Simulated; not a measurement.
# Co4Nd2, PBE: a self-consistent calculation at fixed positions

Program: an electronic-structure code (development build), plane waves with its own PAW datasets. The cell is a known structure type with other elements put in, then strained and with its atoms displaced. It was generated, and needn't be a real material.

## Input

Lengths are in Å, energies in eV and positions fractional. Keys for the starting density, mixing and convergence are left out.

```yaml
crystal:
  lattice:
    - [-2.198698, 3.551538, 3.628923]
    - [4.395098, 0.008055, -0.009296]
    - [2.211678, 3.547168, -3.61674]
  atoms:
    - { symbol: Co, position: [0.201945, 0.199879, 0.891692] }
    - { symbol: Co, position: [0.595954, 0.175351, 0.287102] }
    - { symbol: Co, position: [0.79509, 0.859602, 0.125977] }
    - { symbol: Co, position: [0.3989, 0.832627, 0.736681] }
    - { symbol: Nd, position: [0.799519, 0.556535, 0.691264] }
    - { symbol: Nd, position: [0.224748, 0.445882, 0.281574] }
kpoints:
  mp_grid: { grid: [4, 5, 4], shift: [0.5, 0.0, 0.0] }
magnetization:
  spin_polarized: false
scf:
  occupations: { method: fermi_dirac }
  lower_state_search: "off"
hamiltonian:
  pseudopotentials: { kind: paw }
  xc: pbe
basis:
  ecutwfc: 420
```

## Result

- Free energy: -35162.9078 eV per cell, -5860.4846 eV per atom (its zero depends on the PAW datasets)
- Energy extrapolated to zero smearing: -35162.2968 eV per cell
- Valence electrons: 96
- k-points at the start of the run: 40
- Spin: not polarised

Electrons near each atom are the smooth valence density's integral over a sphere (radii in Å: Co 1.39, Nd 1.40). The spheres may overlap, only waves up to 11 Å⁻¹ are summed, and the values aren't ionic charges.

| Atom | Electrons |
|---|---|
| Co 1 | 16.59 |
| Co 2 | 16.55 |
| Co 3 | 16.58 |
| Co 4 | 16.55 |
| Nd 5 | 11.56 |
| Nd 6 | 11.62 |

Long-wave Fourier components of the smooth valence density, as its integral over the cell times exp(-iG·r), in electrons:

| h k l | d, Å | Re | Im |
|---|---|---|---|
| 1 0 0 | 5.076 | -11.2 | -0.70 |
| 0 0 1 | 5.059 | 11.9 | -1.41 |
| 1 -1 -1 | 3.764 | 15.6 | 8.51 |
| 0 1 0 | 3.749 | 10.7 | -2.71 |
| 0 1 1 | 3.743 | -1.69 | -3.80 |
| 1 -1 0 | 3.731 | 3.62 | 4.16 |
| 1 0 -1 | 3.618 | -10.1 | -4.15 |
| 1 0 1 | 3.549 | 26.7 | -2.35 |
| 2 -1 -1 | 2.604 | -17.6 | -2.68 |
| 1 -1 -2 | 2.604 | 18.3 | 1.27 |
| 1 1 0 | 2.599 | -18.9 | 3.34 |
| 0 1 -1 | 2.590 | 19.2 | 1.03 |
| 1 1 1 | 2.584 | 31.2 | -1.62 |
| 0 1 2 | 2.584 | 26.4 | -3.87 |

This state isn't known to be the ground state.
